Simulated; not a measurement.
# HoSb2GaAuLi2, a composed functional: a self-consistent calculation at fixed positions

Program: an electronic-structure code (development build), plane waves with its own PAW datasets. The cell is a stack of two films. It was generated, and needn't be a real material.

## Input

Lengths are in Å, energies in eV and positions fractional. Keys for the starting density, mixing and convergence are left out.

```yaml
crystal:
  lattice:
    - [4.527678, 0.004256, 0.004076]
    - [-0.004256, -4.539553, 0.014436]
    - [0.006676, -0.023647, 7.392128]
  atoms:
    - { symbol: Ho, position: [0.758859, 0.732319, 0.132198] }
    - { symbol: Sb, position: [0.217241, 0.725096, 0.346125] }
    - { symbol: Sb, position: [0.73732, 0.231079, 0.362709] }
    - { symbol: Ga, position: [0.315315, 0.061673, 0.642293] }
    - { symbol: Au, position: [0.279197, 0.555972, 0.852025] }
    - { symbol: Li, position: [0.780091, 0.529913, 0.620439] }
    - { symbol: Li, position: [0.788493, 0.050469, 0.83131] }
kpoints:
  mp_grid: { grid: [4, 4, 3], shift: [0.0, 0.5, 0.0] }
magnetization:
  spin_polarized: false
scf:
  occupations: { method: fermi_dirac }
  lower_state_search: "off"
hamiltonian:
  pseudopotentials: { kind: paw }
  xc: { exchange: slater, correlation: lyp }
basis:
  ecutwfc: 420
```

## Result

- Free energy: -40387.5228 eV per cell, -5769.6461 eV per atom (its zero depends on the PAW datasets)
- Energy extrapolated to zero smearing: -40387.1714 eV per cell
- Valence electrons: 89
- k-points at the start of the run: 24
- Spin: not polarised

Electrons near each atom are the smooth valence density's integral over a sphere (radii in Å: Ho 1.40, Sb 1.40, Ga 1.40, Au 1.40, Li 1.40). The spheres may overlap, only waves up to 11 Å⁻¹ are summed, and the values aren't ionic charges.

| Atom | Electrons |
|---|---|
| Ho 1 | 19.23 |
| Sb 2 | 13.29 |
| Sb 3 | 13.26 |
| Ga 4 | 11.94 |
| Au 5 | 17.75 |
| Li 6 | 2.92 |
| Li 7 | 2.68 |

Long-wave Fourier components of the smooth valence density, as its integral over the cell times exp(-iG·r), in electrons:

| h k l | d, Å | Re | Im |
|---|---|---|---|
| 0 0 1 | 7.392 | -1.28 | -8.04 |
| 0 1 0 | 4.540 | -6.72 | 17.6 |
| 1 0 0 | 4.528 | -3.74 | -3.44 |
| 0 1 1 | 3.879 | -0.76 | 14.9 |
| 1 0 1 | 3.864 | 27.2 | 0.21 |
| 1 0 -1 | 3.858 | -25.4 | 12.9 |
| 0 1 -1 | 3.857 | -24.0 | 17.3 |
| 0 0 2 | 3.696 | -13.8 | 7.54 |
| 1 -1 0 | 3.209 | -7.20 | 0.22 |
| 1 1 0 | 3.203 | 3.66 | 8.21 |
| 1 -1 -1 | 2.947 | 22.7 | 10.9 |
| 1 1 1 | 2.945 | -10.7 | 5.12 |
| 1 -1 1 | 2.940 | 14.3 | 15.2 |
| 1 1 -1 | 2.933 | -11.0 | 11.6 |

This state isn't known to be the ground state.
